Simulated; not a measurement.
# LaCo2B2, r2SCAN: a self-consistent calculation at fixed positions

Program: an electronic-structure code (development build), plane waves with its own PAW datasets. The cell is strained, with displaced atoms. It was generated, and needn't be a real material.

## Input

Lengths are in Å, energies in eV and positions fractional. Keys for the starting density, mixing and convergence are left out.

```yaml
crystal:
  lattice:
    - [0.022366, 3.753248, 0.01776]
    - [3.652072, 0.022366, 0.011854]
    - [1.820474, 1.862719, -5.122574]
  atoms:
    - { symbol: La, position: [0.024392, 0.025052, 0.980759] }
    - { symbol: Co, position: [0.776459, 0.224508, 0.464885] }
    - { symbol: Co, position: [0.229232, 0.732587, 0.490202] }
    - { symbol: B, position: [0.384685, 0.35383, 0.247015] }
    - { symbol: B, position: [0.605634, 0.621038, 0.767315] }
kpoints:
  mp_grid: { grid: [5, 5, 4], shift: [0.0, 0.5, 0.0] }
magnetization:
  spin_polarized: false
scf:
  occupations: { method: cold, width: 0.0869 }
  lower_state_search: "off"
hamiltonian:
  pseudopotentials: { kind: paw }
  xc: r2scan
basis:
  ecutwfc: 500
```

## Result

- Free energy: -16840.4401 eV per cell, -3368.0880 eV per atom (its zero depends on the PAW datasets)
- Energy extrapolated to zero smearing: -16840.4389 eV per cell
- Valence electrons: 51
- k-points at the start of the run: 51
- Spin: not polarised

Electrons near each atom are the smooth valence density's integral over a sphere (radii in Å: La 1.40, Co 1.39, B 1.15). The spheres may overlap, only waves up to 11 Å⁻¹ are summed, and the values aren't ionic charges.

| Atom | Electrons |
|---|---|
| La 1 | 8.32 |
| Co 2 | 16.81 |
| Co 3 | 16.79 |
| B 4 | 2.66 |
| B 5 | 2.55 |

Long-wave Fourier components of the smooth valence density, as its integral over the cell times exp(-iG·r), in electrons:

| h k l | d, Å | Re | Im |
|---|---|---|---|
| 0 0 1 | 5.137 | -22.3 | -3.39 |
| 1 0 0 | 3.536 | 6.50 | -0.94 |
| 1 0 1 | 3.514 | 0.93 | -0.38 |
| 0 1 0 | 3.448 | 3.38 | -0.88 |
| 0 1 1 | 3.434 | -0.38 | -1.06 |
| 1 1 1 | 2.633 | -17.4 | -6.43 |
| 1 -1 0 | 2.602 | -17.5 | 3.41 |
| 0 0 2 | 2.569 | 22.6 | 7.25 |
| 1 0 -1 | 2.542 | -1.24 | 0.13 |
| 1 0 2 | 2.518 | 3.85 | 0.10 |
| 0 1 -1 | 2.506 | 5.20 | -0.60 |
| 0 1 2 | 2.490 | 7.55 | 1.90 |
| 1 1 0 | 2.354 | 23.7 | 1.82 |
| 1 1 2 | 2.333 | 22.3 | 8.24 |

This state isn't known to be the ground state.
